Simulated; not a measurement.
# Hg4SrIn, r2SCAN: a self-consistent calculation at fixed positions

Program: an electronic-structure code (development build), plane waves with its own PAW datasets. The cell is a known structure type with other elements put in, at an estimated volume. It was generated, and needn't be a real material.

## Input

Lengths are in Å, energies in eV and positions fractional. Keys for the starting density, mixing and convergence are left out.

```yaml
crystal:
  lattice:
    - [0.0, 4.208439, 4.208439]
    - [4.208439, 0.0, 4.208439]
    - [4.208439, 4.208439, 0.0]
  atoms:
    - { symbol: Hg, position: [0.625, 0.625, 0.625] }
    - { symbol: Hg, position: [0.125, 0.625, 0.625] }
    - { symbol: Hg, position: [0.625, 0.625, 0.125] }
    - { symbol: Hg, position: [0.625, 0.125, 0.625] }
    - { symbol: Sr, position: [0.0, 0.0, 0.0] }
    - { symbol: In, position: [0.25, 0.25, 0.25] }
kpoints:
  mp_grid: { grid: [4, 4, 4], shift: [0.0, 0.0, 0.0] }
magnetization:
  spin_polarized: false
scf:
  occupations: { method: gaussian, width: 0.017 }
  lower_state_search: "off"
hamiltonian:
  pseudopotentials: { kind: paw }
  xc: r2scan
basis:
  ecutwfc: 500
```

## Result

- Free energy: -64479.4264 eV per cell, -10746.5711 eV per atom (its zero depends on the PAW datasets)
- Energy extrapolated to zero smearing: -64479.4249 eV per cell
- Valence electrons: 103
- k-points at the start of the run: 8
- Spin: not polarised

Electrons near each atom are the smooth valence density's integral over a sphere (radii in Å: Hg 1.40, Sr 1.40, In 1.40). The spheres may overlap, only waves up to 11 Å⁻¹ are summed, and the values aren't ionic charges.

| Atom | Electrons |
|---|---|
| Hg 1 | 18.66 |
| Hg 2 | 18.66 |
| Hg 3 | 18.66 |
| Hg 4 | 18.66 |
| Sr 5 | 8.00 |
| In 6 | 11.36 |

Long-wave Fourier components of the smooth valence density, as its integral over the cell times exp(-iG·r), in electrons:

| h k l | d, Å | Re | Im |
|---|---|---|---|
| 0 0 1 | 4.859 | -16.4 | 13.1 |
| 0 1 0 | 4.859 | -16.4 | 13.1 |
| 1 0 0 | 4.859 | -16.4 | 13.1 |
| 1 1 1 | 4.859 | -16.4 | -13.1 |
| 0 1 1 | 4.208 | -3.32 | 0.00 |
| 1 0 1 | 4.208 | -3.32 | 0.00 |
| 1 1 0 | 4.208 | -3.32 | 0.00 |
| 0 1 -1 | 2.976 | 12.0 | 0.00 |
| 1 0 -1 | 2.976 | 12.0 | 0.00 |
| 1 1 2 | 2.976 | 12.0 | 0.00 |
| 1 2 1 | 2.976 | 12.0 | 0.00 |
| 1 -1 0 | 2.976 | 12.0 | 0.00 |
| 2 1 1 | 2.976 | 12.0 | 0.00 |
| 0 1 2 | 2.538 | 18.8 | 21.5 |

This state isn't known to be the ground state.
